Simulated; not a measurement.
# Ag3Tb3Ge3, PBE: a self-consistent calculation at fixed positions

Program: an electronic-structure code (development build), plane waves with its own PAW datasets. The cell is strained, with displaced atoms. It was generated, and needn't be a real material.

## Input

Lengths are in Å, energies in eV and positions fractional. Keys for the starting density, mixing and convergence are left out.

```yaml
crystal:
  lattice:
    - [6.970735, 0.216285, 0.175301]
    - [-3.298059, 5.904045, 0.012612]
    - [0.10146, 0.067007, 4.317673]
  atoms:
    - { symbol: Ag, position: [0.001455, 0.000756, 0.994357] }
    - { symbol: Tb, position: [0.582434, 0.992717, 0.009936] }
    - { symbol: Tb, position: [0.40449, 0.412883, 0.999471] }
    - { symbol: Tb, position: [0.006058, 0.585781, 0.993063] }
    - { symbol: Ge, position: [0.240996, 0.989411, 0.493658] }
    - { symbol: Ge, position: [0.74514, 0.740441, 0.499257] }
    - { symbol: Ge, position: [0.009685, 0.252067, 0.4783] }
    - { symbol: Ag, position: [0.336571, 0.663266, 0.500045] }
    - { symbol: Ag, position: [0.662544, 0.324623, 0.49883] }
kpoints:
  mp_grid: { grid: [3, 3, 4], shift: [0.5, 0.0, 0.0] }
magnetization:
  spin_polarized: false
scf:
  occupations: { method: fermi_dirac }
  lower_state_search: "off"
hamiltonian:
  pseudopotentials: { kind: paw }
  xc: pbe
basis:
  ecutwfc: 420
```

## Result

- Free energy: -65475.7099 eV per cell, -7275.0789 eV per atom (its zero depends on the PAW datasets)
- Energy extrapolated to zero smearing: -65474.4786 eV per cell
- Valence electrons: 156
- k-points at the start of the run: 19
- Spin: not polarised

Electrons near each atom are the smooth valence density's integral over a sphere (radii in Å: Ag 1.40, Tb 1.40, Ge 1.40). The spheres may overlap, only waves up to 11 Å⁻¹ are summed, and the values aren't ionic charges.

| Atom | Electrons |
|---|---|
| Ag 1 | 18.27 |
| Tb 2 | 16.94 |
| Tb 3 | 16.96 |
| Tb 4 | 16.96 |
| Ge 5 | 12.96 |
| Ge 6 | 12.96 |
| Ge 7 | 12.97 |
| Ag 8 | 18.39 |
| Ag 9 | 18.30 |

Long-wave Fourier components of the smooth valence density, as its integral over the cell times exp(-iG·r), in electrons:

| h k l | d, Å | Re | Im |
|---|---|---|---|
| 1 0 0 | 6.184 | 0.76 | -2.74 |
| 0 1 0 | 6.002 | 0.40 | 0.75 |
| 1 -1 0 | 5.864 | 1.36 | 1.87 |
| 0 0 1 | 4.312 | -6.12 | -1.87 |
| 1 0 1 | 3.636 | 9.05 | -0.58 |
| 1 1 0 | 3.563 | 14.8 | 3.99 |
| 0 1 1 | 3.553 | 6.87 | -1.01 |
| 1 -1 1 | 3.517 | 9.12 | 1.93 |
| 2 -1 0 | 3.478 | 16.5 | -5.69 |
| 0 1 -1 | 3.453 | 10.1 | 1.36 |
| 1 0 -1 | 3.446 | 8.66 | -1.23 |
| 1 -1 -1 | 3.433 | 5.80 | 0.58 |
| 1 -2 0 | 3.380 | 13.7 | 1.98 |
| 2 0 0 | 3.092 | 13.4 | -3.27 |

This state isn't known to be the ground state.
